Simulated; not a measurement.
# ErB6Sr2Ga2H2Si2, r2SCAN: a self-consistent calculation at fixed positions

Program: an electronic-structure code (development build), plane waves with its own PAW datasets. The cell is a stack of two films. It was generated, and needn't be a real material.

## Input

Lengths are in Å, energies in eV and positions fractional. Keys for the starting density, mixing and convergence are left out.

```yaml
crystal:
  lattice:
    - [4.459229, -0.013664, 0.004471]
    - [-0.012441, 4.093367, -0.000286]
    - [0.012119, -0.000852, 12.024728]
  atoms:
    - { symbol: Er, position: [0.52459, 0.473117, 0.267058] }
    - { symbol: B, position: [0.728771, 0.990093, 0.118836] }
    - { symbol: B, position: [0.319122, 0.967664, 0.115617] }
    - { symbol: B, position: [0.027694, 0.70652, 0.11991] }
    - { symbol: B, position: [0.033486, 0.262606, 0.113383] }
    - { symbol: B, position: [0.011756, 0.972218, 0.032052] }
    - { symbol: B, position: [0.045143, 0.979787, 0.207179] }
    - { symbol: Sr, position: [0.202941, 0.519962, 0.487453] }
    - { symbol: Sr, position: [0.210218, 0.014509, 0.814706] }
    - { symbol: Ga, position: [0.749675, 0.016992, 0.597763] }
    - { symbol: Ga, position: [0.751486, 0.511218, 0.924515] }
    - { symbol: H, position: [0.119071, 0.007249, 0.595507] }
    - { symbol: H, position: [0.106551, 0.51516, 0.922095] }
    - { symbol: Si, position: [0.655254, 0.007139, 0.375503] }
    - { symbol: Si, position: [0.66495, 0.51487, 0.699193] }
kpoints:
  mp_grid: { grid: [4, 5, 2], shift: [0.0, 0.0, 0.0] }
magnetization:
  spin_polarized: false
scf:
  occupations: { method: fermi_dirac, width: 0.0854 }
  lower_state_search: standard
hamiltonian:
  pseudopotentials: { kind: paw }
  xc: r2scan
basis:
  ecutwfc: 500
```

## Result

- Free energy: -29034.3843 eV per cell, -1935.6256 eV per atom (its zero depends on the PAW datasets)
- Energy extrapolated to zero smearing: -29034.2083 eV per cell
- Valence electrons: 96
- k-points at the start of the run: 22
- Spin: not polarised

Electrons near each atom are the smooth valence density's integral over a sphere (radii in Å: Er 1.40, B 1.15, Sr 1.40, Ga 1.40, H 0.66, Si 1.40). The spheres may overlap, only waves up to 11 Å⁻¹ are summed, and the values aren't ionic charges.

| Atom | Electrons |
|---|---|
| Er 1 | 20.22 |
| B 2 | 3.43 |
| B 3 | 3.54 |
| B 4 | 3.97 |
| B 5 | 3.77 |
| B 6 | 3.88 |
| B 7 | 3.64 |
| Sr 8 | 8.12 |
| Sr 9 | 8.10 |
| Ga 10 | 12.35 |
| Ga 11 | 12.04 |
| H 12 | 0.70 |
| H 13 | 0.71 |
| Si 14 | 3.48 |
| Si 15 | 3.33 |

Long-wave Fourier components of the smooth valence density, as its integral over the cell times exp(-iG·r), in electrons:

| h k l | d, Å | Re | Im |
|---|---|---|---|
| 0 0 1 | 12.025 | 1.30 | -9.29 |
| 0 0 2 | 6.012 | -6.20 | -1.48 |
| 1 0 0 | 4.459 | -7.85 | 12.9 |
| 1 0 1 | 4.184 | 2.97 | 15.9 |
| 1 0 -1 | 4.178 | 10.6 | -13.3 |
| 0 1 0 | 4.093 | -9.72 | -1.86 |
| 0 0 3 | 4.008 | -3.05 | 25.7 |
| 0 1 -1 | 3.875 | -3.36 | -14.4 |
| 0 1 1 | 3.875 | -6.46 | 17.7 |
| 1 0 2 | 3.585 | 21.9 | -3.09 |
| 1 0 -2 | 3.578 | 14.0 | 10.5 |
| 0 1 -2 | 3.384 | 5.32 | 23.9 |
| 0 1 2 | 3.383 | 5.35 | -16.8 |
| 1 -1 0 | 3.025 | 14.4 | -5.47 |

This state isn't known to be the ground state.
